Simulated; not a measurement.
# Pd4Pr2, PBE: a self-consistent calculation at fixed positions

Program: an electronic-structure code (development build), plane waves with its own PAW datasets. The cell is a known structure type with other elements put in, then strained and with its atoms displaced. It was generated, and needn't be a real material.

## Input

Lengths are in Å, energies in eV and positions fractional. Keys for the starting density, mixing and convergence are left out.

```yaml
crystal:
  lattice:
    - [0.003381, 3.780656, 3.804421]
    - [3.775528, 0.008499, 3.799302]
    - [3.759806, 3.759815, 0.024221]
  atoms:
    - { symbol: Pd, position: [0.637482, 0.635548, 0.588608] }
    - { symbol: Pd, position: [0.182335, 0.551277, 0.623212] }
    - { symbol: Pd, position: [0.544916, 0.594576, 0.144285] }
    - { symbol: Pd, position: [0.628802, 0.078374, 0.613637] }
    - { symbol: Pr, position: [0.996367, 0.016596, 0.951399] }
    - { symbol: Pr, position: [0.277335, 0.214229, 0.243597] }
kpoints:
  mp_grid: { grid: [4, 4, 4], shift: [0.5, 0.0, 0.0] }
magnetization:
  spin_polarized: false
scf:
  occupations: { method: fermi_dirac }
  lower_state_search: "off"
hamiltonian:
  pseudopotentials: { kind: paw }
  xc: pbe
basis:
  ecutwfc: 420
```

## Result

- Free energy: -41762.0658 eV per cell, -6960.3443 eV per atom (its zero depends on the PAW datasets)
- Energy extrapolated to zero smearing: -41761.6710 eV per cell
- Valence electrons: 98
- k-points at the start of the run: 32
- Spin: not polarised

Electrons near each atom are the smooth valence density's integral over a sphere (radii in Å: Pd 1.40, Pr 1.40). The spheres may overlap, only waves up to 11 Å⁻¹ are summed, and the values aren't ionic charges.

| Atom | Electrons |
|---|---|
| Pd 1 | 17.57 |
| Pd 2 | 17.70 |
| Pd 3 | 17.68 |
| Pd 4 | 17.62 |
| Pr 5 | 10.60 |
| Pr 6 | 10.64 |

Long-wave Fourier components of the smooth valence density, as its integral over the cell times exp(-iG·r), in electrons:

| h k l | d, Å | Re | Im |
|---|---|---|---|
| 1 1 1 | 4.371 | -1.50 | -17.3 |
| 1 0 0 | 4.366 | -20.4 | 4.26 |
| 0 1 0 | 4.359 | -12.3 | 7.68 |
| 0 0 1 | 4.334 | -16.4 | 10.0 |
| 1 1 0 | 3.790 | 1.69 | 1.72 |
| 0 1 1 | 3.766 | 2.70 | 0.30 |
| 1 0 1 | 3.766 | 1.91 | 1.75 |
| 2 1 1 | 2.682 | 3.37 | 15.8 |
| 1 2 1 | 2.678 | 6.45 | 8.64 |
| 1 -1 0 | 2.667 | 12.2 | 12.9 |
| 1 0 -1 | 2.664 | 11.0 | -8.79 |
| 0 1 -1 | 2.661 | 7.95 | -4.98 |
| 1 1 2 | 2.659 | 9.10 | 0.58 |
| 2 2 1 | 2.290 | 18.2 | -20.0 |

This state isn't known to be the ground state.
